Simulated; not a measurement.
# Ba3Sb3Na3, a composed functional: a self-consistent calculation at fixed positions

Program: an electronic-structure code (development build), plane waves with its own PAW datasets. The cell is a known structure type with other elements put in, then strained and with its atoms displaced. It was generated, and needn't be a real material.

## Input

Lengths are in Å, energies in eV and positions fractional. Keys for the starting density, mixing and convergence are left out.

```yaml
crystal:
  lattice:
    - [4.344623, 7.3794, -0.055394]
    - [-4.25288, 7.326432, -0.067343]
    - [0.007081, -0.041993, 4.99582]
  atoms:
    - { symbol: Ba, position: [0.427825, 0.588246, 0.985556] }
    - { symbol: Ba, position: [0.601632, 0.979489, 0.999968] }
    - { symbol: Ba, position: [0.006066, 0.394281, 0.983505] }
    - { symbol: Sb, position: [0.006377, 0.999847, 0.998654] }
    - { symbol: Na, position: [0.236446, 0.007719, 0.504204] }
    - { symbol: Na, position: [0.017099, 0.747764, 0.488638] }
    - { symbol: Na, position: [0.754252, 0.240693, 0.483293] }
    - { symbol: Sb, position: [0.666018, 0.672647, 0.509163] }
    - { symbol: Sb, position: [0.334059, 0.33335, 0.504264] }
kpoints:
  mp_grid: { grid: [1, 1, 2], shift: [0, 0, 0] }
magnetization:
  spin_polarized: false
scf:
  occupations: { method: fermi_dirac, width: 0.0374 }
hamiltonian:
  pseudopotentials: { kind: paw }
  xc: { preset: r2scan0, exx: 0.153 }
basis:
  ecutwfc: 500
```

## Result

The hybrid ran on the mesh above. Its free energy and density were then corrected to a 3×3×4 mesh, by adding the change that an r2SCAN run showed between the two meshes.

- Free energy: -41866.1547 eV per cell, -4651.7950 eV per atom (its zero depends on the PAW datasets)
- Valence electrons: 102
- k-points at the start of the run: 2
- Spin: not polarised

Electrons near each atom are the smooth valence density's integral over a sphere (radii in Å: Ba 1.40, Sb 1.40, Na 1.40). The spheres may overlap, only waves up to 11 Å⁻¹ are summed, and the values aren't ionic charges.

| Atom | Electrons |
|---|---|
| Ba 1 | 7.34 |
| Ba 2 | 7.34 |
| Ba 3 | 7.35 |
| Sb 4 | 13.20 |
| Na 5 | 8.28 |
| Na 6 | 8.26 |
| Na 7 | 8.26 |
| Sb 8 | 13.22 |
| Sb 9 | 13.18 |

Long-wave Fourier components of the smooth valence density, as the integral over the cell of the density times exp(-iG·r), in electrons:

| h k l | d, Å | Re | Im |
|---|---|---|---|
| 1 0 0 | 7.462 | 3.45 | -0.48 |
| 0 1 0 | 7.382 | 3.95 | 0.16 |
| 1 1 0 | 7.352 | 3.52 | -1.60 |
| 0 0 1 | 4.995 | -16.6 | 1.22 |
| 1 -1 0 | 4.298 | 22.0 | -2.09 |
| 2 1 0 | 4.281 | 21.0 | 2.50 |
| 1 2 0 | 4.235 | 19.5 | -4.96 |
| 1 1 -1 | 4.164 | 9.41 | -0.72 |
| 1 0 -1 | 4.162 | 9.87 | 1.81 |
| 0 1 -1 | 4.158 | 11.5 | 1.40 |
| 1 0 1 | 4.140 | 11.5 | 0.21 |
| 0 1 1 | 4.116 | 10.5 | -0.71 |
| 1 1 1 | 4.100 | 12.1 | -3.07 |
| 2 0 0 | 3.731 | 1.93 | -4.40 |

This state isn't known to be the ground state.
